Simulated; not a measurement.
# Bi2O2Br2, r2SCAN: a self-consistent calculation at fixed positions

Program: an electronic-structure code (development build), plane waves with its own PAW datasets. The cell is a known structure type with other elements put in, then strained and with its atoms displaced. It was generated, and needn't be a real material.

## Input

Lengths are in Å, energies in eV and positions fractional. Keys for the starting density, mixing and convergence are left out.

```yaml
crystal:
  lattice:
    - [4.255689, 0.032838, 0.010361]
    - [0.032748, 4.229463, -0.095694]
    - [0.021952, -0.203316, 8.658418]
  atoms:
    - { symbol: Bi, position: [0.985606, 0.41689, 0.030623] }
    - { symbol: Bi, position: [0.487794, 0.044175, 0.92484] }
    - { symbol: O, position: [0.992959, 0.98812, 0.923077] }
    - { symbol: O, position: [0.517143, 0.509434, 0.085912] }
    - { symbol: Br, position: [0.982389, 0.994234, 0.309293] }
    - { symbol: Br, position: [0.465282, 0.462849, 0.704221] }
kpoints:
  mp_grid: { grid: [4, 4, 2], shift: [0.0, 0.0, 0.5] }
magnetization:
  spin_polarized: false
scf:
  occupations: { method: gaussian, width: 0.0258 }
  lower_state_search: "off"
hamiltonian:
  pseudopotentials: { kind: paw }
  xc: r2scan
basis:
  ecutwfc: 500
```

## Result

- Free energy: -31541.2366 eV per cell, -5256.8728 eV per atom (its zero depends on the PAW datasets)
- Energy extrapolated to zero smearing: -31541.2366 eV per cell
- Valence electrons: 56
- k-points at the start of the run: 16
- Spin: not polarised

Electrons near each atom are the smooth valence density's integral over a sphere (radii in Å: Bi 1.40, O 0.95, Br 1.40). The spheres may overlap, only waves up to 11 Å⁻¹ are summed, and the values aren't ionic charges.

| Atom | Electrons |
|---|---|
| Bi 1 | 13.06 |
| Bi 2 | 12.94 |
| O 3 | 5.87 |
| O 4 | 5.67 |
| Br 5 | 6.00 |
| Br 6 | 6.10 |

Long-wave Fourier components of the smooth valence density, as its integral over the cell times exp(-iG·r), in electrons:

| h k l | d, Å | Re | Im |
|---|---|---|---|
| 0 0 1 | 8.652 | 31.3 | 3.27 |
| 0 0 2 | 4.326 | 14.1 | 5.03 |
| 1 0 0 | 4.255 | 0.14 | 0.44 |
| 0 1 0 | 4.226 | 1.09 | -8.16 |
| 0 1 -1 | 3.868 | -1.57 | -9.37 |
| 1 0 1 | 3.827 | 2.60 | -7.85 |
| 1 0 -1 | 3.810 | -1.27 | 9.61 |
| 0 1 1 | 3.730 | 1.09 | -2.92 |
| 0 1 -2 | 3.095 | -1.09 | -24.5 |
| 1 0 2 | 3.042 | 3.94 | 2.65 |
| 1 0 -2 | 3.025 | 2.90 | -0.80 |
| 1 1 0 | 3.022 | 0.28 | -1.43 |
| 1 -1 0 | 2.975 | 0.32 | 0.37 |
| 0 1 2 | 2.955 | -1.34 | 15.3 |

This state isn't known to be the ground state.
